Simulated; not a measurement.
# Tl2Pd6, a composed functional: a self-consistent calculation at fixed positions

Program: an electronic-structure code (development build), plane waves with its own PAW datasets. The cell is strained, with displaced atoms. It was generated, and needn't be a real material.

## Input

Lengths are in Å, energies in eV and positions fractional. Keys for the starting density, mixing and convergence are left out.

```yaml
crystal:
  lattice:
    - [-2.179723, 6.552335, 3.858578]
    - [4.150086, -0.06078, -0.014942]
    - [2.058162, 2.10826, -3.79996]
  atoms:
    - { symbol: Tl, position: [0.002346, 0.019357, 0.967739] }
    - { symbol: Tl, position: [0.510786, 0.975244, 0.474764] }
    - { symbol: Pd, position: [0.423531, 0.297187, 0.904946] }
    - { symbol: Pd, position: [0.869104, 0.262653, 0.331793] }
    - { symbol: Pd, position: [0.119906, 0.677609, 0.625171] }
    - { symbol: Pd, position: [0.60243, 0.718825, 0.149023] }
    - { symbol: Pd, position: [0.230555, 0.481583, 0.205141] }
    - { symbol: Pd, position: [0.702353, 0.419041, 0.799205] }
kpoints:
  mp_grid: { grid: [3, 5, 4], shift: [0.0, 0.5, 0.0] }
magnetization:
  spin_polarized: false
scf:
  occupations: { method: fermi_dirac }
  lower_state_search: "off"
hamiltonian:
  pseudopotentials: { kind: paw }
  xc: { exchange: pbe, correlation: none }
basis:
  ecutwfc: 420
```

## Result

- Free energy: -64049.0153 eV per cell, -8006.1269 eV per atom (its zero depends on the PAW datasets)
- Energy extrapolated to zero smearing: -64048.9394 eV per cell
- Valence electrons: 134
- k-points at the start of the run: 31
- Spin: not polarised

Electrons near each atom are the smooth valence density's integral over a sphere (radii in Å: Tl 1.40, Pd 1.40). The spheres may overlap, only waves up to 11 Å⁻¹ are summed, and the values aren't ionic charges.

| Atom | Electrons |
|---|---|
| Tl 1 | 11.45 |
| Tl 2 | 11.58 |
| Pd 3 | 17.72 |
| Pd 4 | 17.29 |
| Pd 5 | 17.31 |
| Pd 6 | 17.53 |
| Pd 7 | 17.30 |
| Pd 8 | 17.61 |

Long-wave Fourier components of the smooth valence density, as its integral over the cell times exp(-iG·r), in electrons:

| h k l | d, Å | Re | Im |
|---|---|---|---|
| 1 0 0 | 7.570 | -7.47 | 3.10 |
| 0 0 1 | 4.353 | 11.6 | -5.62 |
| 1 0 -1 | 3.807 | -12.2 | 2.21 |
| 2 0 0 | 3.785 | 3.98 | -14.2 |
| 1 0 1 | 3.741 | -11.8 | -0.60 |
| 1 -1 0 | 3.662 | -6.37 | 5.99 |
| 1 -1 -1 | 3.654 | -5.68 | -2.39 |
| 0 1 0 | 3.632 | -21.9 | -8.67 |
| 0 1 1 | 3.596 | -4.55 | -10.6 |
| 2 -1 -1 | 3.051 | 11.9 | -2.44 |
| 2 -1 0 | 3.039 | -8.40 | 6.51 |
| 1 1 0 | 2.990 | 9.74 | 5.24 |
| 1 1 1 | 2.953 | -7.37 | 11.4 |
| 2 0 -1 | 2.885 | -5.97 | -2.63 |

This state isn't known to be the ground state.
